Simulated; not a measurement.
# O7Zn2V2, r2SCAN +U: a self-consistent calculation at fixed positions

Program: an electronic-structure code (development build), plane waves with its own PAW datasets. The cell is strained, with displaced atoms. It was generated, and needn't be a real material. It carries a charge of -1 e.

## Input

Lengths are in Å, energies in eV and positions fractional. Keys for the starting density, mixing and convergence are left out.

```yaml
crystal:
  lattice:
    - [3.5183656, 4.28394202, -0.0266095]
    - [3.4319455, -4.21295371, -0.00208998]
    - [1.60172067, 0.0300417, -4.83438665]
  atoms:
    - { symbol: O, position: [0.39270924, 0.4035147, 0.77091065] }
    - { symbol: O, position: [0.58717, 0.59330174, 0.21165775] }
    - { symbol: O, position: [0.37903983, 0.07808914, 0.31644549] }
    - { symbol: O, position: [0.94003467, 0.61961949, 0.70287536] }
    - { symbol: O, position: [0.61493924, 0.94202439, 0.72316396] }
    - { symbol: O, position: [0.0466368, 0.37014324, 0.31900149] }
    - { symbol: Zn, position: [0.29693383, 0.68266626, 0.52739749] }
    - { symbol: Zn, position: [0.67397065, 0.32224917, 0.52822668] }
    - { symbol: V, position: [0.20909192, 0.19848364, 0.0985967], spin: 2.0 }
    - { symbol: V, position: [0.77440491, 0.77113069, 0.93186849], spin: 2.0 }
    - { symbol: O, position: [0.9865099, 0.02384079, 0.99762651] }
kpoints:
  mp_grid: { grid: [4, 4, 4], shift: [0.5, 0.5, 0.0] }
magnetization:
  spin_polarized: true
scf:
  occupations: { method: fermi_dirac }
hamiltonian:
  pseudopotentials: { kind: paw }
  xc: r2scan
  hubbard:
    projectors: all-electron-ortho-atomic
    sites: [{ species: V, l: d, u_eff: 5.47 }]
total_charge: -1
basis:
  ecutwfc: 500
```

## Result

- Free energy: -16452.0179 eV per cell, -1495.6380 eV per atom (its zero depends on the PAW datasets)
- Energy extrapolated to zero smearing: -16452.0178 eV per cell
- Valence electrons: 93
- k-points at the start of the run: 32
- Spin: collinear
- Total spin moment of the cell: about 1.0 μB

Electrons near each atom are the smooth valence density's integral over a sphere (radii in Å: O 0.95, Zn 1.40, V 1.40). The spheres may overlap, only waves up to 11 Å⁻¹ are summed, and the values aren't ionic charges. The spin moments are the program's own, from other spheres that don't overlap.

| Atom | Electrons | Spin moment, μB |
|---|---|---|
| O 1 | 5.83 | -0.02 |
| O 2 | 5.91 | -0.02 |
| O 3 | 5.77 | -0.04 |
| O 4 | 5.77 | -0.02 |
| O 5 | 5.73 | -0.02 |
| O 6 | 5.73 | -0.03 |
| Zn 7 | 11.45 | 0.00 |
| Zn 8 | 11.46 | 0.00 |
| V 9 | 14.56 | 0.68 |
| V 10 | 14.80 | 0.10 |
| O 11 | 5.98 | -0.04 |

Long-wave Fourier components of the smooth valence density, as the integral over the cell of the density times exp(-iG·r), in electrons:

| h k l | d, Å | Re | Im |
|---|---|---|---|
| 1 0 0 | 5.251 | -4.60 | -0.41 |
| 0 1 0 | 5.162 | -5.40 | -1.39 |
| 0 0 1 | 4.828 | -1.60 | 2.64 |
| 1 -1 0 | 4.248 | 13.5 | -0.77 |
| 1 0 1 | 4.121 | -0.80 | 1.25 |
| 0 1 1 | 4.059 | 0.58 | -0.59 |
| 1 1 0 | 3.294 | -7.67 | -1.26 |
| 1 1 1 | 3.244 | -38.6 | -0.29 |
| 1 -1 1 | 3.198 | 34.3 | -1.58 |
| 1 -1 -1 | 3.180 | 35.1 | 6.36 |
| 1 0 -1 | 3.171 | 23.0 | 4.80 |
| 0 1 -1 | 3.160 | 26.2 | 3.84 |
| 2 0 0 | 2.625 | -10.5 | -1.80 |
| 2 -1 0 | 2.618 | 10.6 | 3.07 |

This state isn't known to be the ground state.
